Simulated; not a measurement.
# Si2ThOs2, r2SCAN: a self-consistent calculation at fixed positions

Program: an electronic-structure code (development build), plane waves with its own PAW datasets. The cell is strained, with displaced atoms. It was generated, and needn't be a real material.

## Input

Lengths are in Å, energies in eV and positions fractional. Keys for the starting density, mixing and convergence are left out.

```yaml
crystal:
  lattice:
    - [0.012332, 4.184766, 0.036534]
    - [4.145581, 0.012332, -0.053229]
    - [2.141274, 2.055778, -4.888025]
  atoms:
    - { symbol: Si, position: [0.38597, 0.387565, 0.248095] }
    - { symbol: Si, position: [0.633315, 0.626064, 0.751134] }
    - { symbol: Th, position: [0.987108, 0.984927, 0.012183] }
    - { symbol: Os, position: [0.721443, 0.240877, 0.505786] }
    - { symbol: Os, position: [0.261059, 0.751627, 0.491395] }
kpoints:
  mp_grid: { grid: [5, 5, 4], shift: [0.5, 0.0, 0.5] }
magnetization:
  spin_polarized: false
scf:
  occupations: { method: fermi_dirac, width: 0.0885 }
  lower_state_search: "off"
hamiltonian:
  pseudopotentials: { kind: paw }
  xc: r2scan
basis:
  ecutwfc: 500
```

## Result

- Free energy: -37321.6867 eV per cell, -7464.3373 eV per atom (its zero depends on the PAW datasets)
- Energy extrapolated to zero smearing: -37321.6559 eV per cell
- Valence electrons: 52
- k-points at the start of the run: 50
- Spin: not polarised

Electrons near each atom are the smooth valence density's integral over a sphere (radii in Å: Si 1.40, Th 1.40, Os 1.40). The spheres may overlap, only waves up to 11 Å⁻¹ are summed, and the values aren't ionic charges.

| Atom | Electrons |
|---|---|
| Si 1 | 4.21 |
| Si 2 | 4.12 |
| Th 3 | 8.57 |
| Os 4 | 15.23 |
| Os 5 | 15.21 |

Long-wave Fourier components of the smooth valence density, as its integral over the cell times exp(-iG·r), in electrons:

| h k l | d, Å | Re | Im |
|---|---|---|---|
| 0 0 1 | 4.878 | -18.1 | -0.82 |
| 1 0 0 | 3.870 | 0.30 | 0.49 |
| 0 1 1 | 3.850 | 3.49 | 0.23 |
| 1 0 1 | 3.821 | 4.91 | 0.30 |
| 0 1 0 | 3.780 | 3.74 | 0.68 |
| 1 1 1 | 2.954 | -12.1 | -1.46 |
| 1 -1 0 | 2.935 | -12.2 | -0.66 |
| 0 1 2 | 2.591 | 2.73 | -0.24 |
| 1 0 -1 | 2.590 | 6.15 | 0.48 |
| 1 -1 -1 | 2.550 | 17.4 | 0.50 |
| 1 0 2 | 2.546 | 2.86 | -0.27 |
| 1 1 2 | 2.533 | 17.2 | 1.52 |
| 0 1 -1 | 2.527 | 2.04 | 0.37 |
| 1 1 0 | 2.520 | 17.0 | 1.59 |

This state isn't known to be the ground state.
